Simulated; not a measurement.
# MnI2, a composed functional: a self-consistent calculation at fixed positions

Program: an electronic-structure code (development build), plane waves with its own PAW datasets. The cell is a known structure type with other elements put in, at an estimated volume. It was generated, and needn't be a real material.

## Input

Lengths are in Å, energies in eV and positions fractional. Keys for the starting density, mixing and convergence are left out.

```yaml
crystal:
  lattice:
    - [4.240566, 0.0, 0.0]
    - [-2.120283, 3.672441, 0.0]
    - [0.0, 0.0, 6.871492]
  atoms:
    - { symbol: Mn, position: [0.0, 0.0, 0.0] }
    - { symbol: I, position: [0.33333, 0.66667, 0.25] }
    - { symbol: I, position: [0.66667, 0.33333, 0.75] }
kpoints:
  mp_grid: { grid: [5, 5, 3], shift: [0.0, 0.0, 0.5] }
magnetization:
  spin_polarized: false
scf:
  occupations: { method: fermi_dirac, width: 0.0455 }
  lower_state_search: "off"
hamiltonian:
  pseudopotentials: { kind: paw }
  xc: { exchange: pbe, correlation: pbe }
basis:
  ecutwfc: 420
```

## Result

- Free energy: -18923.0201 eV per cell, -6307.6734 eV per atom (its zero depends on the PAW datasets)
- Energy extrapolated to zero smearing: -18922.9734 eV per cell
- Valence electrons: 49
- k-points at the start of the run: 12
- Spin: not polarised

Electrons near each atom are the smooth valence density's integral over a sphere (radii in Å: Mn 1.40, I 1.40). The spheres may overlap, only waves up to 11 Å⁻¹ are summed, and the values aren't ionic charges.

| Atom | Electrons |
|---|---|
| Mn 1 | 13.84 |
| I 2 | 15.01 |
| I 3 | 15.01 |

Long-wave Fourier components of the smooth valence density, as its integral over the cell times exp(-iG·r), in electrons:

| h k l | d, Å | Re | Im |
|---|---|---|---|
| 0 0 1 | 6.872 | 13.8 | 0.00 |
| 0 1 0 | 3.672 | -0.24 | 0.00 |
| 1 0 0 | 3.672 | -0.24 | 0.00 |
| 1 -1 0 | 3.672 | -0.24 | 0.00 |
| 0 0 2 | 3.436 | -11.3 | 0.00 |
| 0 1 1 | 3.239 | 29.4 | 0.00 |
| 0 1 -1 | 3.239 | -7.82 | 0.00 |
| 1 0 1 | 3.239 | -7.82 | 0.00 |
| 1 0 -1 | 3.239 | 29.4 | 0.00 |
| 1 -1 1 | 3.239 | 29.4 | 0.00 |
| 1 -1 -1 | 3.239 | -7.82 | 0.00 |
| 0 1 2 | 2.509 | 17.6 | 0.00 |
| 0 1 -2 | 2.509 | 17.6 | 0.00 |
| 1 0 2 | 2.509 | 17.6 | 0.00 |

This state isn't known to be the ground state.
